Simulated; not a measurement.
# PrGe2In, r2SCAN: a self-consistent calculation at fixed positions

Program: an electronic-structure code (development build), plane waves with its own PAW datasets. The cell is a known structure type with other elements put in, then strained and with its atoms displaced. It was generated, and needn't be a real material.

## Input

Lengths are in Å, energies in eV and positions fractional. Keys for the starting density, mixing and convergence are left out.

```yaml
crystal:
  lattice:
    - [0.068477, 3.632733, 3.600068]
    - [3.583144, 0.104724, 3.56382]
    - [3.57321, 3.586552, 0.114658]
  atoms:
    - { symbol: Pr, position: [0.515086, 0.517015, 0.49808] }
    - { symbol: Ge, position: [0.272362, 0.259107, 0.247368] }
    - { symbol: Ge, position: [0.747149, 0.758314, 0.742723] }
    - { symbol: In, position: [0.942555, 0.017037, 0.028027] }
kpoints:
  mp_grid: { grid: [5, 5, 5], shift: [0.5, 0.0, 0.0] }
magnetization:
  spin_polarized: false
scf:
  occupations: { method: methfessel_paxton, width: 0.032 }
  lower_state_search: standard
hamiltonian:
  pseudopotentials: { kind: paw }
  xc: r2scan
basis:
  ecutwfc: 500
```

## Result

- Free energy: -21165.8396 eV per cell, -5291.4599 eV per atom (its zero depends on the PAW datasets)
- Energy extrapolated to zero smearing: -21165.8398 eV per cell
- Valence electrons: 54
- k-points at the start of the run: 63
- Spin: not polarised

Electrons near each atom are the smooth valence density's integral over a sphere (radii in Å: Pr 1.40, Ge 1.40, In 1.40). The spheres may overlap, only waves up to 11 Å⁻¹ are summed, and the values aren't ionic charges.

| Atom | Electrons |
|---|---|
| Pr 1 | 10.51 |
| Ge 2 | 12.92 |
| Ge 3 | 12.91 |
| In 4 | 11.45 |

Long-wave Fourier components of the smooth valence density, as its integral over the cell times exp(-iG·r), in electrons:

| h k l | d, Å | Re | Im |
|---|---|---|---|
| 1 1 1 | 4.200 | 3.74 | 2.12 |
| 1 0 0 | 4.094 | -0.86 | 4.20 |
| 0 1 0 | 4.039 | 1.46 | -0.14 |
| 0 0 1 | 4.023 | 1.07 | -1.73 |
| 1 0 1 | 3.554 | -5.78 | 1.63 |
| 0 1 1 | 3.543 | -6.09 | -2.57 |
| 1 1 0 | 3.522 | -5.96 | 3.20 |
| 2 1 1 | 2.556 | 27.0 | -0.97 |
| 1 1 2 | 2.529 | 27.7 | -2.30 |
| 1 2 1 | 2.525 | 27.4 | -3.81 |
| 1 -1 0 | 2.490 | 26.8 | 2.77 |
| 1 0 -1 | 2.471 | 26.3 | 1.18 |
| 0 1 -1 | 2.450 | 26.9 | -1.49 |
| 2 1 2 | 2.180 | -0.72 | 2.54 |

This state isn't known to be the ground state.
